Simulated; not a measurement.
# LuAu, LDA with spin-orbit coupling: a self-consistent calculation at fixed positions

Program: an electronic-structure code (development build), plane waves with its own PAW datasets. The cell is a crystal's, with a point defect. It was generated, and needn't be a real material.

## Input

Lengths are in Å, energies in eV and positions fractional. Keys for the starting density, mixing and convergence are left out.

```yaml
crystal:
  lattice:
    - [3.520968, -0.039295, -0.010184]
    - [-0.039295, 3.543899, -0.013627]
    - [-0.010184, -0.013627, 3.504041]
  atoms:
    - { symbol: Lu, position: [0.060938, 0.992675, 0.941367] }
    - { symbol: Au, position: [0.395763, 0.540564, 0.452216] }
kpoints:
  mp_grid: { grid: [5, 5, 5], shift: [0.0, 0.0, 0.0] }
magnetization:
  noncollinear: true
  spin_orbit: true
scf:
  occupations: { method: fermi_dirac, width: 0.1195 }
hamiltonian:
  pseudopotentials: { kind: paw_fr }
  xc: lda
basis:
  ecutwfc: 420
```

## Result

- Free energy: -27411.7128 eV per cell, -13705.8564 eV per atom (its zero depends on the PAW datasets)
- Energy extrapolated to zero smearing: -27411.6859 eV per cell
- Valence electrons: 44
- k-points at the start of the run: 63
- Spin: spinor wavefunctions, with every site's spin moment under 0.01 μB

Electrons near each atom are the smooth valence density's integral over a sphere (radii in Å: Lu 1.40, Au 1.40). The spheres may overlap, only waves up to 11 Å⁻¹ are summed, and the values aren't ionic charges.

| Atom | Electrons |
|---|---|
| Lu 1 | 23.01 |
| Au 2 | 18.00 |

Long-wave Fourier components of the smooth valence density, as its integral over the cell times exp(-iG·r), in electrons:

| h k l | d, Å | Re | Im |
|---|---|---|---|
| 0 1 0 | 3.543 | 5.81 | 4.25 |
| 1 0 0 | 3.520 | 6.83 | -15.1 |
| 0 0 1 | 3.504 | 4.74 | 2.80 |
| 1 -1 0 | 2.526 | 19.9 | 1.32 |
| 0 1 -1 | 2.501 | 22.6 | -9.90 |
| 1 0 -1 | 2.491 | 20.1 | -7.02 |
| 0 1 1 | 2.482 | 23.4 | 6.52 |
| 1 0 1 | 2.476 | 20.6 | 7.55 |
| 1 1 0 | 2.470 | 23.0 | -1.29 |
| 1 -1 1 | 2.050 | 10.4 | -7.51 |
| 1 -1 -1 | 2.047 | 3.15 | -13.4 |
| 1 1 -1 | 2.028 | 2.69 | -9.00 |
| 1 1 1 | 2.010 | 7.32 | -4.10 |
| 0 2 0 | 1.772 | 15.7 | -1.73 |

This state isn't known to be the ground state.
